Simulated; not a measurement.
# Mn2F10Ca2, PBE: a self-consistent calculation at fixed positions

Program: an electronic-structure code (development build), plane waves with its own PAW datasets. The cell is a known structure type with other elements put in, at an estimated volume. It was generated, and needn't be a real material.

## Input

Lengths are in Å, energies in eV and positions fractional. Keys for the starting density, mixing and convergence are left out.

```yaml
crystal:
  lattice:
    - [2.860795, 3.257765, 3.431066]
    - [2.860795, -3.257765, 3.431066]
    - [3.223227, 0.0, -6.862132]
  atoms:
    - { symbol: Mn, position: [0.0, 0.0, 0.0] }
    - { symbol: Mn, position: [0.0, 0.0, 0.5] }
    - { symbol: F, position: [0.9096, 0.0904, 0.75] }
    - { symbol: F, position: [0.0904, 0.9096, 0.25] }
    - { symbol: F, position: [0.7118, 0.3104, 0.4691] }
    - { symbol: F, position: [0.6896, 0.2882, 0.0309] }
    - { symbol: F, position: [0.2882, 0.6896, 0.5309] }
    - { symbol: F, position: [0.3104, 0.7118, 0.9691] }
    - { symbol: F, position: [0.7505, 0.7917, 0.3818] }
    - { symbol: F, position: [0.2083, 0.2495, 0.1182] }
    - { symbol: F, position: [0.2495, 0.2083, 0.6182] }
    - { symbol: F, position: [0.7917, 0.7505, 0.8818] }
    - { symbol: Ca, position: [0.5418, 0.4582, 0.75] }
    - { symbol: Ca, position: [0.4582, 0.5418, 0.25] }
kpoints:
  mp_grid: { grid: [4, 4, 3], shift: [0.0, 0.0, 0.0] }
magnetization:
  spin_polarized: false
scf:
  occupations: { method: tetrahedron }
  lower_state_search: "off"
hamiltonian:
  pseudopotentials: { kind: paw }
  xc: pbe
basis:
  ecutwfc: 420
```

## Result

- Free energy: -19526.3882 eV per cell, -1394.7420 eV per atom (its zero depends on the PAW datasets)
- Valence electrons: 120
- k-points at the start of the run: 17
- Spin: not polarised

Electrons near each atom are the smooth valence density's integral over a sphere (radii in Å: Mn 1.40, F 0.96, Ca 1.40). The spheres may overlap, only waves up to 11 Å⁻¹ are summed, and the values aren't ionic charges.

| Atom | Electrons |
|---|---|
| Mn 1 | 15.21 |
| Mn 2 | 15.21 |
| F 3 | 6.71 |
| F 4 | 6.71 |
| F 5 | 6.72 |
| F 6 | 6.72 |
| F 7 | 6.72 |
| F 8 | 6.72 |
| F 9 | 6.72 |
| F 10 | 6.72 |
| F 11 | 6.72 |
| F 12 | 6.72 |
| Ca 13 | 8.57 |
| Ca 14 | 8.57 |

Long-wave Fourier components of the smooth valence density, as its integral over the cell times exp(-iG·r), in electrons:

| h k l | d, Å | Re | Im |
|---|---|---|---|
| 0 1 0 | 5.076 | 16.9 | 0.00 |
| 1 0 0 | 5.076 | 16.9 | 0.00 |
| 0 1 -1 | 4.725 | -6.42 | 0.00 |
| 1 0 -1 | 4.725 | 6.42 | 0.00 |
| 1 1 0 | 4.048 | 50.0 | 0.00 |
| 0 1 1 | 3.647 | 4.40 | 0.00 |
| 1 0 1 | 3.647 | -4.40 | 0.00 |
| 0 0 2 | 3.435 | 21.5 | 0.00 |
| 1 1 -2 | 3.431 | 22.2 | 0.00 |
| 0 1 -2 | 3.276 | 39.8 | 0.00 |
| 1 0 -2 | 3.276 | 39.8 | 0.00 |
| 1 -1 0 | 3.258 | 39.9 | 0.00 |
| 1 -1 1 | 2.944 | -2.91 | 0.00 |
| 1 -1 -1 | 2.944 | 2.91 | 0.00 |

This state isn't known to be the ground state.
